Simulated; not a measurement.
# HSnBaCa, PBE: a self-consistent calculation at fixed positions

Program: an electronic-structure code (development build), plane waves with its own PAW datasets. The cell is a known structure type with other elements put in, at an estimated volume. It was generated, and needn't be a real material.

## Input

Lengths are in Å, energies in eV and positions fractional. Keys for the starting density, mixing and convergence are left out.

```yaml
crystal:
  lattice:
    - [2.403661, 4.163257, 0.0]
    - [-2.403661, 4.163257, 0.0]
    - [0.0, 0.0, 5.446112]
  atoms:
    - { symbol: H, position: [0.6667, 0.6666, 0.964] }
    - { symbol: Sn, position: [0.3333, 0.3334, 0.4465] }
    - { symbol: Ba, position: [0.6667, 0.6666, 0.6164] }
    - { symbol: Ca, position: [0.0, 0.0, 0.0] }
kpoints:
  mp_grid: { grid: [4, 4, 4], shift: [0.0, 0.0, 0.5] }
magnetization:
  spin_polarized: false
scf:
  occupations: { method: fermi_dirac }
  lower_state_search: "off"
hamiltonian:
  pseudopotentials: { kind: paw }
  xc: pbe
basis:
  ecutwfc: 420
```

## Result

- Free energy: -13804.8382 eV per cell, -3451.2096 eV per atom (its zero depends on the PAW datasets)
- Energy extrapolated to zero smearing: -13804.7943 eV per cell
- Valence electrons: 35
- k-points at the start of the run: 20
- Spin: not polarised

Electrons near each atom are the smooth valence density's integral over a sphere (radii in Å: H 0.66, Sn 1.40, Ba 1.40, Ca 1.40). The spheres may overlap, only waves up to 11 Å⁻¹ are summed, and the values aren't ionic charges.

| Atom | Electrons |
|---|---|
| H 1 | 0.70 |
| Sn 2 | 12.37 |
| Ba 3 | 7.69 |
| Ca 4 | 8.31 |

Long-wave Fourier components of the smooth valence density, as its integral over the cell times exp(-iG·r), in electrons:

| h k l | d, Å | Re | Im |
|---|---|---|---|
| 0 0 1 | 5.446 | -7.40 | 0.98 |
| 0 1 0 | 4.163 | -1.44 | -3.42 |
| 1 0 0 | 4.163 | -1.43 | -3.42 |
| 1 1 0 | 4.163 | -1.43 | 3.42 |
| 0 1 1 | 3.308 | 6.22 | 5.29 |
| 0 1 -1 | 3.308 | 16.1 | 5.34 |
| 1 0 1 | 3.308 | 6.22 | 5.29 |
| 1 0 -1 | 3.308 | 16.1 | 5.34 |
| 1 1 1 | 3.308 | 16.1 | -5.34 |
| 1 1 -1 | 3.308 | 6.22 | -5.29 |
| 0 0 2 | 2.723 | 12.0 | 2.01 |
| 1 2 0 | 2.404 | 13.8 | 0.00 |
| 1 -1 0 | 2.404 | 13.8 | 0.00 |
| 2 1 0 | 2.404 | 13.8 | 0.00 |

This state isn't known to be the ground state.
